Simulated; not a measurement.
# B2Br2F2, a composed functional: a self-consistent calculation at fixed positions

Program: an electronic-structure code (development build), plane waves with its own PAW datasets. The cell is a known structure type with other elements put in, at an estimated volume. It was generated, and needn't be a real material.

## Input

Lengths are in Å, energies in eV and positions fractional. Keys for the starting density, mixing and convergence are left out.

```yaml
crystal:
  lattice:
    - [3.688333, 0.0, 0.0]
    - [0.0, 3.688333, 0.0]
    - [0.0, 0.0, 6.697237]
  atoms:
    - { symbol: B, position: [0.0, 0.5, 0.195] }
    - { symbol: B, position: [0.5, 0.0, 0.805] }
    - { symbol: Br, position: [0.0, 0.5, 0.65] }
    - { symbol: Br, position: [0.5, 0.0, 0.35] }
    - { symbol: F, position: [0.5, 0.5, 0.0] }
    - { symbol: F, position: [0.0, 0.0, 0.0] }
kpoints:
  mp_grid: { grid: [3, 3, 2], shift: [0, 0, 0] }
magnetization:
  spin_polarized: false
scf:
  occupations: { method: fermi_dirac }
hamiltonian:
  pseudopotentials: { kind: paw }
  xc:
    exchange: hjs_pbesol
    correlation: pbesol
    exx: { coeff: 0.203, omega: 0.193 }
basis:
  ecutwfc: 420
```

## Result

The hybrid ran on the mesh above. Its free energy and density were then corrected to a 5×5×3 mesh, by adding the change that a PBEsol run showed between the two meshes.

- Free energy: -7398.1201 eV per cell, -1233.0200 eV per atom (its zero depends on the PAW datasets)
- Valence electrons: 34
- k-points at the start of the run: 6
- Spin: not polarised

Electrons near each atom are the smooth valence density's integral over a sphere (radii in Å: B 1.15, Br 1.40, F 0.96). The spheres may overlap, only waves up to 11 Å⁻¹ are summed, and the values aren't ionic charges.

| Atom | Electrons |
|---|---|
| B 1 | 1.72 |
| B 2 | 1.72 |
| Br 3 | 5.89 |
| Br 4 | 5.89 |
| F 5 | 6.61 |
| F 6 | 6.61 |

Long-wave Fourier components of the smooth valence density, as its integral over the cell times exp(-iG·r), in electrons:

| h k l | d, Å | Re | Im |
|---|---|---|---|
| 0 0 1 | 6.697 | 8.10 | 0.00 |
| 0 0 2 | 3.349 | 7.36 | 0.00 |
| 0 1 1 | 3.231 | 0.00 | -2.94 |
| 0 1 -1 | 3.231 | 0.00 | 2.94 |
| 1 0 1 | 3.231 | 0.00 | 2.94 |
| 1 0 -1 | 3.231 | 0.00 | -2.94 |
| 1 1 0 | 2.608 | 4.49 | 0.00 |
| 1 -1 0 | 2.608 | 4.49 | 0.00 |
| 0 1 2 | 2.479 | 0.00 | 4.03 |
| 0 1 -2 | 2.479 | 0.00 | -4.03 |
| 1 0 2 | 2.479 | 0.00 | -4.03 |
| 1 0 -2 | 2.479 | 0.00 | 4.03 |
| 1 1 1 | 2.430 | 11.2 | 0.00 |
| 1 1 -1 | 2.430 | 11.2 | 0.00 |

This state isn't known to be the ground state.
